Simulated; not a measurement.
# Ba4Te4Se4Ge2, PBE: a self-consistent calculation at fixed positions

Program: an electronic-structure code (development build), plane waves with its own PAW datasets. The cell is a slab in vacuum. It was generated, and needn't be a real material.

## Input

Lengths are in Å, energies in eV and positions fractional. Keys for the starting density, mixing and convergence are left out.

```yaml
crystal:
  lattice:
    - [7.451846, 0.0, 0.0]
    - [0.630697, 10.063767, 0.0]
    - [0.0, 0.0, 22.2919779]
  atoms:
    - { symbol: Ba, position: [0.238936, 0.109816, 0.40030712] }
    - { symbol: Ba, position: [0.741845, 0.189445, 0.60610536] }
    - { symbol: Te, position: [0.266884, 0.473623, 0.41939693] }
    - { symbol: Te, position: [0.742832, 0.828193, 0.591746] }
    - { symbol: Se, position: [0.466805, 0.463959, 0.58258205] }
    - { symbol: Se, position: [0.976995, 0.825681, 0.42726876] }
    - { symbol: Se, position: [0.506419, 0.832125, 0.42563892] }
    - { symbol: Se, position: [0.993777, 0.470119, 0.58460343] }
    - { symbol: Ge, position: [0.261065, 0.742266, 0.37341156] }
    - { symbol: Ge, position: [0.744405, 0.555105, 0.62658844] }
    - { symbol: Ba, position: [0.211736, 0.745762, 0.54644014] }
    - { symbol: Ba, position: [0.74752, 0.554649, 0.45260219] }
    - { symbol: Te, position: [0.246141, 0.093948, 0.56934676] }
    - { symbol: Te, position: [0.773737, 0.204386, 0.44588136] }
kpoints:
  mp_grid: { grid: [3, 2, 1], shift: [0.5, 0.5, 0.0] }
magnetization:
  spin_polarized: false
scf:
  occupations: { method: fermi_dirac }
hamiltonian:
  pseudopotentials: { kind: paw }
  xc: pbe
basis:
  ecutwfc: 420
```

## Result

- Free energy: -82195.5934 eV per cell, -5871.1138 eV per atom (its zero depends on the PAW datasets)
- Energy extrapolated to zero smearing: -82195.3839 eV per cell
- Valence electrons: 196
- k-points at the start of the run: 3
- Spin: not polarised

Electrons near each atom are the smooth valence density's integral over a sphere (radii in Å: Ba 1.40, Te 1.40, Se 1.40, Ge 1.40). The spheres may overlap, only waves up to 11 Å⁻¹ are summed, and the values aren't ionic charges.

| Atom | Electrons |
|---|---|
| Ba 1 | 7.28 |
| Ba 2 | 7.29 |
| Te 3 | 14.01 |
| Te 4 | 14.00 |
| Se 5 | 14.88 |
| Se 6 | 14.92 |
| Se 7 | 14.97 |
| Se 8 | 15.07 |
| Ge 9 | 12.73 |
| Ge 10 | 12.91 |
| Ba 11 | 7.31 |
| Ba 12 | 7.31 |
| Te 13 | 14.00 |
| Te 14 | 14.02 |

Long-wave Fourier components of the smooth valence density, as its integral over the cell times exp(-iG·r), in electrons:

| h k l | d, Å | Re | Im |
|---|---|---|---|
| 0 0 1 | 22.292 | -166 | 4.39 |
| 0 0 2 | 11.146 | 90.0 | -5.36 |
| 0 1 0 | 10.064 | -18.2 | 24.7 |
| 0 1 1 | 9.172 | 25.6 | -33.7 |
| 0 1 -1 | 9.172 | 1.96 | -4.51 |
| 0 1 2 | 7.470 | -21.2 | 27.6 |
| 0 1 -2 | 7.470 | 14.9 | -16.4 |
| 1 0 0 | 7.437 | 1.06 | 0.37 |
| 0 0 3 | 7.431 | -1.03 | 1.50 |
| 1 0 1 | 7.055 | -25.8 | 0.40 |
| 1 0 -1 | 7.055 | 22.9 | -0.85 |
| 1 0 2 | 6.186 | 33.9 | -0.89 |
| 1 0 -2 | 6.186 | -29.3 | 0.97 |
| 1 1 0 | 6.168 | 4.80 | -5.58 |

This state isn't known to be the ground state.
